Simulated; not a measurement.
# Y2In2S4O2, BLYP: a self-consistent calculation at fixed positions

Program: an electronic-structure code (development build), plane waves with its own PAW datasets. The cell is a known structure type with other elements put in, then strained and with its atoms displaced. It was generated, and needn't be a real material.

## Input

Lengths are in Å, energies in eV and positions fractional. Keys for the starting density, mixing and convergence are left out.

```yaml
crystal:
  lattice:
    - [3.976882, 0.001763, 0.023875]
    - [0.001766, 4.043317, 0.061348]
    - [0.07595, 0.194833, 12.564455]
  atoms:
    - { symbol: "Y", position: [0.225938, 0.226091, 0.083489] }
    - { symbol: "Y", position: [0.737377, 0.730016, 0.904348] }
    - { symbol: In, position: [0.257626, 0.234456, 0.607377] }
    - { symbol: In, position: [0.765689, 0.753321, 0.398454] }
    - { symbol: S, position: [0.251329, 0.300162, 0.407143] }
    - { symbol: S, position: [0.754171, 0.765245, 0.589548] }
    - { symbol: S, position: [0.243636, 0.250561, 0.792259] }
    - { symbol: S, position: [0.77139, 0.731708, 0.206348] }
    - { symbol: O, position: [0.745982, 0.270038, 0.996884] }
    - { symbol: O, position: [0.272905, 0.796418, 0.000287] }
kpoints:
  mp_grid: { grid: [5, 5, 2], shift: [0.0, 0.0, 0.5] }
magnetization:
  spin_polarized: false
scf:
  occupations: { method: fermi_dirac, width: 0.0141 }
  lower_state_search: "off"
hamiltonian:
  pseudopotentials: { kind: paw }
  xc: blyp
basis:
  ecutwfc: 420
```

## Result

- Free energy: -23728.1060 eV per cell, -2372.8106 eV per atom (its zero depends on the PAW datasets)
- Energy extrapolated to zero smearing: -23728.1060 eV per cell
- Valence electrons: 84
- k-points at the start of the run: 25
- Spin: not polarised

Electrons near each atom are the smooth valence density's integral over a sphere (radii in Å: Y 1.40, In 1.40, S 1.32, O 0.95). The spheres may overlap, only waves up to 11 Å⁻¹ are summed, and the values aren't ionic charges.

| Atom | Electrons |
|---|---|
| Y 1 | 8.97 |
| Y 2 | 8.86 |
| In 3 | 11.48 |
| In 4 | 11.49 |
| S 5 | 5.34 |
| S 6 | 5.39 |
| S 7 | 5.39 |
| S 8 | 5.32 |
| O 9 | 5.74 |
| O 10 | 5.75 |

Long-wave Fourier components of the smooth valence density, as its integral over the cell times exp(-iG·r), in electrons:

| h k l | d, Å | Re | Im |
|---|---|---|---|
| 0 0 1 | 12.559 | 3.13 | 1.01 |
| 0 0 2 | 6.280 | 20.1 | 0.56 |
| 0 0 3 | 4.186 | 11.6 | -0.32 |
| 0 1 0 | 4.042 | 0.83 | 0.02 |
| 1 0 0 | 3.977 | 0.82 | 0.03 |
| 0 1 1 | 3.882 | 8.22 | -0.14 |
| 0 1 -1 | 3.814 | -6.67 | -1.49 |
| 1 0 1 | 3.804 | 6.31 | -2.22 |
| 1 0 -1 | 3.778 | -7.68 | 1.49 |
| 0 1 2 | 3.447 | -16.2 | -3.34 |
| 1 0 2 | 3.378 | -18.5 | -0.32 |
| 0 1 -2 | 3.352 | 18.5 | 2.94 |
| 1 0 -2 | 3.342 | 16.6 | 0.31 |
| 0 0 4 | 3.140 | -11.8 | 0.17 |

This state isn't known to be the ground state.
